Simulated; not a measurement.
# TmRb2F6Os, PBE: a self-consistent calculation at fixed positions

Program: an electronic-structure code (development build), plane waves with its own PAW datasets. The cell is a crystal's, with a point defect. It was generated, and needn't be a real material.

## Input

Lengths are in Å, energies in eV and positions fractional. Keys for the starting density, mixing and convergence are left out.

```yaml
crystal:
  lattice:
    - [6.672277, -0.034531, 0.079374]
    - [-3.366043, 5.681532, -0.028527]
    - [0.063928, 0.010379, 5.191499]
  atoms:
    - { symbol: Tm, position: [0.99808, 0.005146, 0.999756] }
    - { symbol: Rb, position: [0.670893, 0.333927, 0.310184] }
    - { symbol: Rb, position: [0.328427, 0.66443, 0.695805] }
    - { symbol: F, position: [0.150756, 0.854968, 0.201154] }
    - { symbol: F, position: [0.148986, 0.288577, 0.212056] }
    - { symbol: F, position: [0.709585, 0.850789, 0.209479] }
    - { symbol: F, position: [0.857153, 0.13273, 0.778289] }
    - { symbol: F, position: [0.287343, 0.145497, 0.794685] }
    - { symbol: F, position: [0.849325, 0.70731, 0.791078] }
    - { symbol: Os, position: [0.04557, 0.880599, 0.529169] }
kpoints:
  mp_grid: { grid: [3, 3, 4], shift: [0.0, 0.5, 0.0] }
magnetization:
  spin_polarized: false
scf:
  occupations: { method: fermi_dirac }
  lower_state_search: "off"
hamiltonian:
  pseudopotentials: { kind: paw }
  xc: pbe
basis:
  ecutwfc: 420
```

## Result

- Free energy: -35681.1253 eV per cell, -3568.1125 eV per atom (its zero depends on the PAW datasets)
- Energy extrapolated to zero smearing: -35680.8757 eV per cell
- Valence electrons: 99
- k-points at the start of the run: 19
- Spin: not polarised

Electrons near each atom are the smooth valence density's integral over a sphere (radii in Å: Tm 1.40, Rb 1.40, F 0.96, Os 1.40). The spheres may overlap, only waves up to 11 Å⁻¹ are summed, and the values aren't ionic charges.

| Atom | Electrons |
|---|---|
| Tm 1 | 22.24 |
| Rb 2 | 7.43 |
| Rb 3 | 7.47 |
| F 4 | 6.84 |
| F 5 | 6.75 |
| F 6 | 6.74 |
| F 7 | 6.75 |
| F 8 | 6.76 |
| F 9 | 6.89 |
| Os 10 | 15.37 |

Long-wave Fourier components of the smooth valence density, as its integral over the cell times exp(-iG·r), in electrons:

| h k l | d, Å | Re | Im |
|---|---|---|---|
| 1 -1 0 | 5.775 | 33.6 | -10.2 |
| 1 0 0 | 5.722 | 39.1 | -3.77 |
| 0 1 0 | 5.664 | 36.0 | 8.74 |
| 0 0 1 | 5.190 | 11.9 | 2.62 |
| 1 -1 1 | 3.897 | 17.5 | 11.0 |
| 1 0 1 | 3.889 | 13.8 | 4.94 |
| 0 1 1 | 3.835 | 11.6 | -5.33 |
| 1 -1 -1 | 3.825 | 17.4 | 8.12 |
| 0 1 -1 | 3.819 | 17.7 | -9.23 |
| 1 0 -1 | 3.801 | 9.67 | 0.07 |
| 2 -1 0 | 3.335 | 19.0 | -7.81 |
| 1 -2 0 | 3.301 | 14.6 | -7.16 |
| 1 1 0 | 3.271 | 24.8 | 3.93 |
| 2 -2 0 | 2.887 | -6.41 | -4.60 |

This state isn't known to be the ground state.
